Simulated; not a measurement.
# AlAsO4PtF6Zn, r2SCAN: a self-consistent calculation at fixed positions

Program: an electronic-structure code (development build), plane waves with its own PAW datasets. The cell is a stack of two films. It was generated, and needn't be a real material.

## Input

Lengths are in Å, energies in eV and positions fractional. Keys for the starting density, mixing and convergence are left out.

```yaml
crystal:
  lattice:
    - [5.071784, 0.074234, -0.018922]
    - [-2.333805, -4.280788, 0.041904]
    - [-0.032531, -0.068055, 9.130471]
  atoms:
    - { symbol: Al, position: [0.315944, 0.185832, 0.202354] }
    - { symbol: As, position: [0.617031, 0.821331, 0.26445] }
    - { symbol: O, position: [0.62715, 0.416791, 0.334809] }
    - { symbol: O, position: [0.574216, 0.474554, 0.057681] }
    - { symbol: O, position: [0.917281, 0.103947, 0.145046] }
    - { symbol: O, position: [0.254792, 0.719546, 0.257593] }
    - { symbol: Pt, position: [0.966627, 0.564602, 0.594578] }
    - { symbol: F, position: [0.679527, 0.368594, 0.688269] }
    - { symbol: F, position: [0.73009, 0.751284, 0.518059] }
    - { symbol: F, position: [0.600285, 0.756567, 0.931555] }
    - { symbol: F, position: [0.272266, 0.89246, 0.430769] }
    - { symbol: F, position: [0.20065, 0.478784, 0.649026] }
    - { symbol: F, position: [0.108719, 0.874083, 0.767171] }
    - { symbol: Zn, position: [0.30564, 0.280641, 0.889684] }
kpoints:
  mp_grid: { grid: [4, 4, 2], shift: [0.5, 0.5, 0.0] }
magnetization:
  spin_polarized: false
scf:
  occupations: { method: cold, width: 0.0218 }
  lower_state_search: "off"
hamiltonian:
  pseudopotentials: { kind: paw }
  xc: r2scan
basis:
  ecutwfc: 500
```

## Result

- Free energy: -28377.7025 eV per cell, -2026.9788 eV per atom (its zero depends on the PAW datasets)
- Energy extrapolated to zero smearing: -28377.7025 eV per cell
- Valence electrons: 114
- k-points at the start of the run: 16
- Spin: not polarised

Electrons near each atom are the smooth valence density's integral over a sphere (radii in Å: Al 1.40, As 1.40, O 0.95, Pt 1.40, F 0.96, Zn 1.40). The spheres may overlap, only waves up to 11 Å⁻¹ are summed, and the values aren't ionic charges.

| Atom | Electrons |
|---|---|
| Al 1 | 2.73 |
| As 2 | 15.00 |
| O 3 | 5.55 |
| O 4 | 5.58 |
| O 5 | 5.66 |
| O 6 | 5.75 |
| Pt 7 | 19.99 |
| F 8 | 7.20 |
| F 9 | 6.75 |
| F 10 | 6.62 |
| F 11 | 6.72 |
| F 12 | 7.28 |
| F 13 | 6.71 |
| Zn 14 | 11.04 |

Long-wave Fourier components of the smooth valence density, as its integral over the cell times exp(-iG·r), in electrons:

| h k l | d, Å | Re | Im |
|---|---|---|---|
| 0 0 1 | 9.130 | -12.7 | 2.10 |
| 0 0 2 | 4.565 | -9.03 | -6.09 |
| 1 0 0 | 4.418 | -5.80 | 3.77 |
| 1 -1 0 | 4.291 | 7.37 | -5.26 |
| 0 1 0 | 4.246 | -15.9 | 19.4 |
| 1 0 1 | 3.978 | -3.98 | 12.9 |
| 1 0 -1 | 3.975 | -25.1 | -21.4 |
| 1 -1 -1 | 3.905 | 5.62 | 13.1 |
| 0 1 1 | 3.872 | 20.4 | -30.6 |
| 1 -1 1 | 3.862 | 39.9 | 10.6 |
| 0 1 -1 | 3.828 | -1.61 | 0.17 |
| 1 0 2 | 3.176 | 13.4 | -18.7 |
| 1 0 -2 | 3.173 | -10.3 | 23.6 |
| 1 -1 -2 | 3.149 | 5.30 | -18.8 |

This state isn't known to be the ground state.
